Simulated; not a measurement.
# ErTe, a composed functional: a self-consistent calculation at fixed positions

Program: an electronic-structure code (development build), plane waves with its own PAW datasets. The cell is a known structure type with other elements put in, at an estimated volume. It was generated, and needn't be a real material.

## Input

Lengths are in Å, energies in eV and positions fractional. Keys for the starting density, mixing and convergence are left out.

```yaml
crystal:
  lattice:
    - [0.0, 3.03335, 3.03335]
    - [3.03335, 0.0, 3.03335]
    - [3.03335, 3.03335, 0.0]
  atoms:
    - { symbol: Er, position: [0.0, 0.0, 0.0], spin: 3.0 }
    - { symbol: Te, position: [0.5, 0.5, 0.5], spin: 0.0 }
kpoints:
  mp_grid: { grid: [3, 3, 3], shift: [0, 0, 0] }
magnetization:
  spin_polarized: true
scf:
  occupations: { method: gaussian, width: 0.1752 }
hamiltonian:
  pseudopotentials: { kind: paw }
  xc:
    exchange: hjs_pbesol
    correlation: pbesol
    exx: { coeff: 0.26, omega: 0.216 }
basis:
  ecutwfc: 420
```

## Result

The hybrid ran on the mesh above. Its free energy and density were then corrected to a 5×5×5 mesh, by adding the change that a PBEsol run showed between the two meshes.

- Free energy: -18935.1913 eV per cell, -9467.5957 eV per atom (its zero depends on the PAW datasets)
- Valence electrons: 38
- Spin: collinear
- Total spin moment of the cell: about 2.3 μB

Electrons near each atom are the smooth valence density's integral over a sphere (radii in Å: Er 1.40, Te 1.40). The spheres may overlap, only waves up to 11 Å⁻¹ are summed, and the values aren't ionic charges. The spin moments are the program's own, from other spheres that don't overlap.

| Atom | Electrons | Spin moment, μB |
|---|---|---|
| Er 1 | 19.97 | 2.50 |
| Te 2 | 14.35 | -0.01 |

Long-wave Fourier components of the smooth valence density, as its integral over the cell times exp(-iG·r), in electrons:

| h k l | d, Å | Re | Im |
|---|---|---|---|
| 0 0 1 | 3.503 | 5.19 | 0.00 |
| 0 1 0 | 3.503 | 5.18 | 0.00 |
| 1 0 0 | 3.503 | 5.19 | 0.00 |
| 1 1 1 | 3.503 | 5.18 | 0.00 |
| 0 1 1 | 3.033 | 24.1 | 0.00 |
| 1 0 1 | 3.033 | 24.1 | 0.00 |
| 1 1 0 | 3.033 | 24.1 | 0.00 |
| 0 1 -1 | 2.145 | 17.6 | 0.00 |
| 1 0 -1 | 2.145 | 17.6 | 0.00 |
| 1 1 2 | 2.145 | 17.6 | 0.00 |
| 1 2 1 | 2.145 | 17.6 | 0.00 |
| 1 -1 0 | 2.145 | 17.6 | 0.00 |
| 2 1 1 | 2.145 | 17.6 | 0.00 |
| 0 1 2 | 1.829 | 3.98 | 0.00 |

A later search on this cell and these settings reached a lower state, so the state above isn't the ground state. An open f shell has many self-consistent states, and a run often ends in a higher one.
